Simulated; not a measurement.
# SiC4N3, BLYP: a self-consistent calculation at fixed positions

Program: an electronic-structure code (development build), plane waves with its own PAW datasets. The system is an isolated atom, molecule or cluster in a periodic box.

## Input

Lengths are in Å, energies in eV and positions fractional. Keys for the starting density, mixing and convergence are left out.

```yaml
crystal:
  lattice:
    - [10.702446, 0.0, 0.0]
    - [0.0, 10.702446, 0.0]
    - [0.0, 0.0, 10.702446]
  atoms:
    - { symbol: Si, position: [0.5, 0.5, 0.5] }
    - { symbol: C, position: [0.410101214, 0.410101214, 0.410101214] }
    - { symbol: "N", position: [0.34531978, 0.34531978, 0.34531978] }
    - { symbol: C, position: [0.410101214, 0.589898786, 0.589898786] }
    - { symbol: "N", position: [0.34531978, 0.65468022, 0.65468022] }
    - { symbol: C, position: [0.589898786, 0.410101214, 0.589898786] }
    - { symbol: "N", position: [0.65468022, 0.34531978, 0.65468022] }
    - { symbol: C, position: [0.589898786, 0.589898786, 0.410101214] }
kpoints:
  mp_grid: { grid: [1, 1, 1], shift: [0.0, 0.0, 0.0] }
magnetization:
  spin_polarized: true
scf:
  occupations: { method: methfessel_paxton, width: 0.0148 }
hamiltonian:
  pseudopotentials: { kind: paw }
  xc: blyp
basis:
  ecutwfc: 420
```

## Result

- Free energy: -2792.3922 eV per cell, -349.0490 eV per atom (its zero depends on the PAW datasets)
- Energy extrapolated to zero smearing: -2792.3922 eV per cell
- Valence electrons: 35
- k-points at the start of the run: 1
- Spin: collinear
- Total spin moment of the cell: about 3.0 μB

Electrons near each atom are the smooth valence density's integral over a sphere (radii in Å: Si 1.40, C 1.06, N 1.02). The spheres may overlap, only waves up to 11 Å⁻¹ are summed, and the values aren't ionic charges. The spin moments are the program's own, from other spheres that don't overlap.

| Atom | Electrons | Spin moment, μB |
|---|---|---|
| Si 1 | 5.90 | 0.05 |
| C 2 | 4.74 | 0.01 |
| N 3 | 5.06 | 0.03 |
| C 4 | 4.74 | 0.01 |
| N 5 | 5.06 | 0.03 |
| C 6 | 4.74 | 0.01 |
| N 7 | 5.06 | 0.03 |
| C 8 | 3.44 | 1.21 |

Long-wave Fourier components of the smooth valence density, as its integral over the cell times exp(-iG·r), in electrons:

| h k l | d, Å | Re | Im |
|---|---|---|---|
| 0 0 1 | 10.702 | -24.4 | 4.09 |
| 0 1 0 | 10.702 | -24.4 | -4.09 |
| 1 0 0 | 10.702 | -24.4 | -4.09 |
| 0 1 1 | 7.568 | 14.6 | 0.00 |
| 0 1 -1 | 7.568 | 21.1 | 4.39 |
| 1 0 1 | 7.568 | 14.6 | 0.00 |
| 1 0 -1 | 7.568 | 21.1 | 4.39 |
| 1 1 0 | 7.568 | 21.1 | 4.39 |
| 1 -1 0 | 7.568 | 14.6 | 0.00 |
| 1 1 1 | 6.179 | -11.8 | 8.82 |
| 1 1 -1 | 6.179 | -18.8 | -13.5 |
| 1 -1 1 | 6.179 | -11.8 | -8.82 |
| 1 -1 -1 | 6.179 | -11.8 | 8.82 |
| 0 0 2 | 5.351 | 3.21 | -4.11 |

This state isn't known to be the ground state.
